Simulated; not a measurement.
# Ag, a composed functional: a self-consistent calculation at fixed positions

Program: an electronic-structure code (development build), plane waves with its own PAW datasets. The cell matches entry 9011607 of the Crystallography Open Database, at 1.022 times its volume per atom.

## Input

Lengths are in Å, energies in eV and positions fractional. Keys for the starting density, mixing and convergence are left out.

```yaml
crystal:
  lattice:
    - [0.0, 2.05428749, 2.05428749]
    - [2.05428749, 0.0, 2.05428749]
    - [2.05428749, 2.05428749, 0.0]
  atoms:
    - { symbol: Ag, position: [0.0, 0.0, 0.0] }
kpoints:
  mp_grid: { grid: [7, 7, 7], shift: [0.0, 0.0, 0.0] }
magnetization:
  spin_polarized: false
scf:
  occupations: { method: fermi_dirac }
  lower_state_search: "off"
hamiltonian:
  pseudopotentials: { kind: paw }
  xc:
    exchange: { pbe: { weight: 1.0, kappa: 1.23, mu: 0.1881 } }
    correlation: pbe
basis:
  ecutwfc: 420
```

## Result

- Free energy: -7570.1326 eV per cell, -7570.1326 eV per atom (its zero depends on the PAW datasets)
- Energy extrapolated to zero smearing: -7570.1310 eV per cell
- Valence electrons: 19
- k-points at the start of the run: 20
- Spin: not polarised

Electrons near each atom are the smooth valence density's integral over a sphere (radii in Å: Ag 1.40). The spheres may overlap, only waves up to 11 Å⁻¹ are summed, and the values aren't ionic charges.

| Atom | Electrons |
|---|---|
| Ag 1 | 18.08 |

Long-wave Fourier components of the smooth valence density, as its integral over the cell times exp(-iG·r), in electrons:

| h k l | d, Å | Re | Im |
|---|---|---|---|
| 0 0 1 | 2.372 | 10.2 | 0.00 |
| 0 1 0 | 2.372 | 10.2 | 0.00 |
| 1 0 0 | 2.372 | 10.2 | 0.00 |
| 1 1 1 | 2.372 | 10.2 | 0.00 |
| 0 1 1 | 2.054 | 8.66 | 0.00 |
| 1 0 1 | 2.054 | 8.66 | 0.00 |
| 1 1 0 | 2.054 | 8.66 | 0.00 |
| 0 1 -1 | 1.453 | 4.69 | 0.00 |
| 1 0 -1 | 1.453 | 4.69 | 0.00 |
| 1 1 2 | 1.453 | 4.69 | 0.00 |
| 1 2 1 | 1.453 | 4.69 | 0.00 |
| 1 -1 0 | 1.453 | 4.69 | 0.00 |
| 2 1 1 | 1.453 | 4.69 | 0.00 |
| 0 1 2 | 1.239 | 3.00 | 0.00 |

This state isn't known to be the ground state.
